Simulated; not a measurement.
# Pd6Si2Sr2, r2SCAN: a self-consistent calculation at fixed positions

Program: an electronic-structure code (development build), plane waves with its own PAW datasets. The cell is a known structure type with other elements put in, then strained and with its atoms displaced. It was generated, and needn't be a real material.

## Input

Lengths are in Å, energies in eV and positions fractional. Keys for the starting density, mixing and convergence are left out.

```yaml
crystal:
  lattice:
    - [5.998424, 0.057455, -0.055658]
    - [0.057455, 5.950982, 0.036396]
    - [-0.048742, 0.031873, 5.231769]
  atoms:
    - { symbol: Pd, position: [0.012422, 0.494141, 0.507308] }
    - { symbol: Pd, position: [0.00392, 0.987984, 0.510712] }
    - { symbol: Pd, position: [0.50845, 0.007612, 0.509562] }
    - { symbol: Pd, position: [0.504851, 0.496081, 0.512928] }
    - { symbol: Pd, position: [0.298197, 0.25301, 0.835867] }
    - { symbol: Pd, position: [0.769479, 0.754112, 0.185999] }
    - { symbol: Si, position: [0.241246, 0.284588, 0.271497] }
    - { symbol: Si, position: [0.731712, 0.754626, 0.71627] }
    - { symbol: Sr, position: [0.24106, 0.744277, 0.986803] }
    - { symbol: Sr, position: [0.722728, 0.260107, 0.023688] }
kpoints:
  mp_grid: { grid: [3, 3, 4], shift: [0.5, 0.0, 0.0] }
magnetization:
  spin_polarized: false
scf:
  occupations: { method: fermi_dirac }
  lower_state_search: "off"
hamiltonian:
  pseudopotentials: { kind: paw }
  xc: r2scan
basis:
  ecutwfc: 500
```

## Result

- Free energy: -50309.0710 eV per cell, -5030.9071 eV per atom (its zero depends on the PAW datasets)
- Energy extrapolated to zero smearing: -50308.9890 eV per cell
- Valence electrons: 136
- k-points at the start of the run: 19
- Spin: not polarised

Electrons near each atom are the smooth valence density's integral over a sphere (radii in Å: Pd 1.40, Si 1.40, Sr 1.40). The spheres may overlap, only waves up to 11 Å⁻¹ are summed, and the values aren't ionic charges.

| Atom | Electrons |
|---|---|
| Pd 1 | 17.47 |
| Pd 2 | 17.35 |
| Pd 3 | 17.48 |
| Pd 4 | 17.52 |
| Pd 5 | 17.57 |
| Pd 6 | 17.45 |
| Si 7 | 3.82 |
| Si 8 | 3.85 |
| Sr 9 | 8.09 |
| Sr 10 | 8.12 |

Long-wave Fourier components of the smooth valence density, as its integral over the cell times exp(-iG·r), in electrons:

| h k l | d, Å | Re | Im |
|---|---|---|---|
| 1 0 0 | 5.997 | -3.93 | 0.20 |
| 0 1 0 | 5.950 | -1.26 | -0.46 |
| 0 0 1 | 5.231 | -34.0 | 2.44 |
| 1 1 0 | 4.265 | -19.2 | 10.9 |
| 1 -1 0 | 4.183 | 19.4 | -6.60 |
| 1 0 -1 | 3.979 | -23.9 | 4.27 |
| 0 1 1 | 3.953 | 19.1 | -1.37 |
| 1 0 1 | 3.906 | 19.5 | -7.07 |
| 0 1 -1 | 3.904 | -20.0 | -1.33 |
| 1 1 -1 | 3.313 | 0.90 | 0.02 |
| 1 -1 -1 | 3.302 | -1.21 | -2.99 |
| 1 1 1 | 3.299 | -2.02 | 2.91 |
| 1 -1 1 | 3.233 | 2.78 | -3.52 |
| 2 0 0 | 2.998 | 14.4 | 2.68 |

This state isn't known to be the ground state.
